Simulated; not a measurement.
# BaY2NiO5, PBEsol +U: a self-consistent calculation at fixed positions

Program: an electronic-structure code (development build), plane waves with its own PAW datasets. The cell matches entry 1546944 of the Crystallography Open Database, at 1.028 times its volume per atom.

## Input

Lengths are in Å, energies in eV and positions fractional. Keys for the starting density, mixing and convergence are left out.

```yaml
crystal:
  lattice:
    - [-1.89805221, 2.90738601, 5.7143433]
    - [1.89805221, -2.90738601, 5.7143433]
    - [1.89805221, 2.90738601, -5.7143433]
  atoms:
    - { symbol: Ba, position: [0.5, 0.0, 0.5], spin: 0.0 }
    - { symbol: "Y", position: [0.2027, 0.2027, 0.0], spin: 0.0 }
    - { symbol: "Y", position: [0.7973, 0.7973, 0.0], spin: 0.0 }
    - { symbol: Ni, position: [0.0, 0.5, 0.5], spin: 2.0 }
    - { symbol: O, position: [0.3895, 0.6487, 0.7408], spin: 0.0 }
    - { symbol: O, position: [0.9079, 0.6487, 0.2592], spin: 0.0 }
    - { symbol: O, position: [0.6105, 0.3513, 0.2592], spin: 0.0 }
    - { symbol: O, position: [0.0921, 0.3513, 0.7408], spin: 0.0 }
    - { symbol: O, position: [0.0, 0.0, 0.0], spin: 0.0 }
kpoints:
  mp_grid: { grid: [4, 5, 6], shift: [0.0, 0.5, 0.0] }
magnetization:
  spin_polarized: true
scf:
  occupations: { method: fermi_dirac }
  lower_state_search: "off"
hamiltonian:
  pseudopotentials: { kind: paw }
  xc: pbesol
  hubbard:
    projectors: all-electron-ortho-atomic
    sites: [{ species: Ni, l: d, u_eff: 5.29 }]
basis:
  ecutwfc: 420
```

## Result

- Free energy: -22072.8632 eV per cell, -2452.5404 eV per atom (its zero depends on the PAW datasets)
- Energy extrapolated to zero smearing: -22072.8632 eV per cell
- Valence electrons: 80
- k-points at the start of the run: 62
- Spin: collinear
- Total spin moment of the cell: about 2.0 μB

Electrons near each atom are the smooth valence density's integral over a sphere (radii in Å: Ba 1.40, Y 1.40, Ni 1.38, O 0.95). The spheres may overlap, only waves up to 11 Å⁻¹ are summed, and the values aren't ionic charges. The spin moments are the program's own, from other spheres that don't overlap.

| Atom | Electrons | Spin moment, μB |
|---|---|---|
| Ba 1 | 7.34 | 0.00 |
| Y 2 | 9.00 | 0.01 |
| Y 3 | 9.00 | 0.01 |
| Ni 4 | 17.88 | 1.61 |
| O 5 | 5.64 | 0.05 |
| O 6 | 5.64 | 0.05 |
| O 7 | 5.64 | 0.05 |
| O 8 | 5.64 | 0.05 |
| O 9 | 5.77 | 0.06 |

Eigenvalues of the Hubbard occupation matrices (spin up; spin down):

- Ni 4 3d: 0.99 0.99 0.99 1.00 1.00; 0.14 0.20 0.99 0.99 0.99

Long-wave Fourier components of the smooth valence density, as its integral over the cell times exp(-iG·r), in electrons:

| h k l | d, Å | Re | Im |
|---|---|---|---|
| 1 1 -1 | 5.714 | 8.32 | 0.00 |
| 0 1 -1 | 5.183 | 20.5 | 0.00 |
| 1 0 0 | 5.183 | 20.5 | 0.00 |
| 0 1 0 | 3.603 | -13.1 | 0.00 |
| 1 0 -1 | 3.603 | -13.1 | 0.00 |
| 1 2 -2 | 3.187 | 4.88 | 0.00 |
| 2 1 -1 | 3.187 | 4.88 | 0.00 |
| 1 -1 0 | 3.179 | -2.59 | 0.00 |
| 0 0 1 | 3.179 | -2.59 | 0.00 |
| 1 -1 1 | 2.907 | 13.3 | 0.00 |
| 2 2 -2 | 2.857 | 9.86 | 0.00 |
| 0 2 -1 | 2.778 | -19.3 | 0.00 |
| 1 1 0 | 2.778 | -19.3 | 0.00 |
| 2 0 -1 | 2.778 | -19.3 | 0.00 |

This state isn't known to be the ground state.
